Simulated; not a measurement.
# Ir2O2Br2, PBEsol with spin-orbit coupling: a self-consistent calculation at fixed positions

Program: an electronic-structure code (development build), plane waves with its own PAW datasets. The cell is a known structure type with other elements put in, at an estimated volume. It was generated, and needn't be a real material.

## Input

Lengths are in Å, energies in eV and positions fractional. Keys for the starting density, mixing and convergence are left out.

```yaml
crystal:
  lattice:
    - [3.913052, 0.0, 0.0]
    - [0.0, 3.443486, 0.0]
    - [0.0, 0.0, 7.982626]
  atoms:
    - { symbol: Ir, position: [0.0, 0.5, 0.097], spin: 1, spin_axis: [0.0, 0.0, 1.0] }
    - { symbol: Ir, position: [0.5, 0.0, 0.903], spin: 1, spin_axis: [0.0, 0.0, 1.0] }
    - { symbol: O, position: [0.0, 0.0, 0.917] }
    - { symbol: O, position: [0.5, 0.5, 0.083] }
    - { symbol: Br, position: [0.0, 0.0, 0.305] }
    - { symbol: Br, position: [0.5, 0.5, 0.695] }
kpoints:
  mp_grid: { grid: [5, 5, 3], shift: [0.0, 0.0, 0.0] }
magnetization:
  noncollinear: true
  spin_orbit: true
scf:
  occupations: { method: fermi_dirac }
hamiltonian:
  pseudopotentials: { kind: paw_fr }
  xc: pbesol
basis:
  ecutwfc: 420
```

## Result

- Free energy: -30251.1137 eV per cell, -5041.8523 eV per atom (its zero depends on the PAW datasets)
- Energy extrapolated to zero smearing: -30251.0944 eV per cell
- Valence electrons: 60
- k-points at the start of the run: 18
- Spin: spinor wavefunctions, with every site's spin moment under 0.01 μB

Electrons near each atom are the smooth valence density's integral over a sphere (radii in Å: Ir 1.40, O 0.95, Br 1.40). The spheres may overlap, only waves up to 11 Å⁻¹ are summed, and the values aren't ionic charges.

| Atom | Electrons |
|---|---|
| Ir 1 | 16.38 |
| Ir 2 | 16.38 |
| O 3 | 5.74 |
| O 4 | 5.74 |
| Br 5 | 6.28 |
| Br 6 | 6.28 |

Long-wave Fourier components of the smooth valence density, as its integral over the cell times exp(-iG·r), in electrons:

| h k l | d, Å | Re | Im |
|---|---|---|---|
| 0 0 1 | 7.983 | 31.3 | 0.00 |
| 0 0 2 | 3.991 | 6.85 | 0.00 |
| 1 0 1 | 3.514 | 0.00 | -14.9 |
| 1 0 -1 | 3.514 | 0.00 | 14.9 |
| 0 1 1 | 3.162 | 0.00 | 10.5 |
| 0 1 -1 | 3.162 | 0.00 | -10.5 |
| 1 0 2 | 2.794 | 0.00 | -7.17 |
| 1 0 -2 | 2.794 | 0.00 | 7.17 |
| 0 0 3 | 2.661 | -0.76 | 0.00 |
| 0 1 2 | 2.607 | 0.00 | 25.5 |
| 0 1 -2 | 2.607 | 0.00 | -25.5 |
| 1 1 0 | 2.585 | -4.98 | 0.00 |
| 1 -1 0 | 2.585 | -4.98 | 0.00 |
| 1 1 1 | 2.459 | -7.65 | 0.00 |

This state isn't known to be the ground state.
